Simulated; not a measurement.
# Sr2Cu2O4, PBE: a self-consistent calculation at fixed positions

Program: an electronic-structure code (development build), plane waves with its own PAW datasets. The cell is strained, with displaced atoms. It was generated, and needn't be a real material.

## Input

Lengths are in Å, energies in eV and positions fractional. Keys for the starting density, mixing and convergence are left out.

```yaml
crystal:
  lattice:
    - [3.608847, 0.029879, 0.056537]
    - [1.736007, -8.387042, 0.056447]
    - [-0.062183, 0.013535, -4.059881]
  atoms:
    - { symbol: Sr, position: [0.327621, 0.358362, 0.719508] }
    - { symbol: Sr, position: [0.686142, 0.717721, 0.293323] }
    - { symbol: Cu, position: [0.023002, 0.892883, 0.830243], spin: 1, spin_axis: [-0.01531, 0.00333, -0.99988] }
    - { symbol: Cu, position: [0.001915, 0.109312, 0.258209], spin: -1, spin_axis: [-0.01531, 0.00333, -0.99988] }
    - { symbol: O, position: [0.05607, 0.072798, 0.828475] }
    - { symbol: O, position: [0.089992, 0.919497, 0.347101] }
    - { symbol: O, position: [0.106285, 0.666942, 0.736667] }
    - { symbol: O, position: [0.802181, 0.379823, 0.232287] }
kpoints:
  mp_grid: { grid: [5, 2, 5], shift: [0.5, 0.0, 0.0] }
magnetization:
  noncollinear: true
  spin_orbit: false
scf:
  occupations: { method: fermi_dirac }
hamiltonian:
  pseudopotentials: { kind: paw }
  xc: pbe
basis:
  ecutwfc: 420
```

## Result

- Free energy: -22608.7819 eV per cell, -2826.0977 eV per atom (its zero depends on the PAW datasets)
- Energy extrapolated to zero smearing: -22608.7382 eV per cell
- Valence electrons: 82
- k-points at the start of the run: 26
- Spin: spinor wavefunctions, with every site's spin moment under 0.01 μB

Electrons near each atom are the smooth valence density's integral over a sphere (radii in Å: Sr 1.40, Cu 1.40, O 0.95). The spheres may overlap, only waves up to 11 Å⁻¹ are summed, and the values aren't ionic charges.

| Atom | Electrons |
|---|---|
| Sr 1 | 8.00 |
| Sr 2 | 8.15 |
| Cu 3 | 20.15 |
| Cu 4 | 19.80 |
| O 5 | 5.88 |
| O 6 | 5.81 |
| O 7 | 5.63 |
| O 8 | 5.52 |

Long-wave Fourier components of the smooth valence density, as its integral over the cell times exp(-iG·r), in electrons:

| h k l | d, Å | Re | Im |
|---|---|---|---|
| 0 1 0 | 8.401 | 24.1 | 2.91 |
| 0 2 0 | 4.200 | 3.18 | 4.65 |
| 0 0 1 | 4.058 | 3.74 | -1.60 |
| 0 1 -1 | 3.664 | 18.3 | 3.62 |
| 0 1 1 | 3.644 | -6.93 | -0.89 |
| 1 0 0 | 3.539 | 40.1 | -4.84 |
| 1 1 0 | 3.515 | 29.3 | -3.64 |
| 1 -1 0 | 3.056 | 28.9 | -7.04 |
| 1 2 0 | 3.010 | 12.7 | -7.55 |
| 0 2 -1 | 2.929 | 20.6 | 3.06 |
| 0 2 1 | 2.908 | -14.8 | 5.12 |
| 0 3 0 | 2.800 | 1.80 | -8.54 |
| 1 0 -1 | 2.706 | -8.36 | -0.36 |
| 1 1 -1 | 2.700 | 31.8 | 2.15 |

This state isn't known to be the ground state.
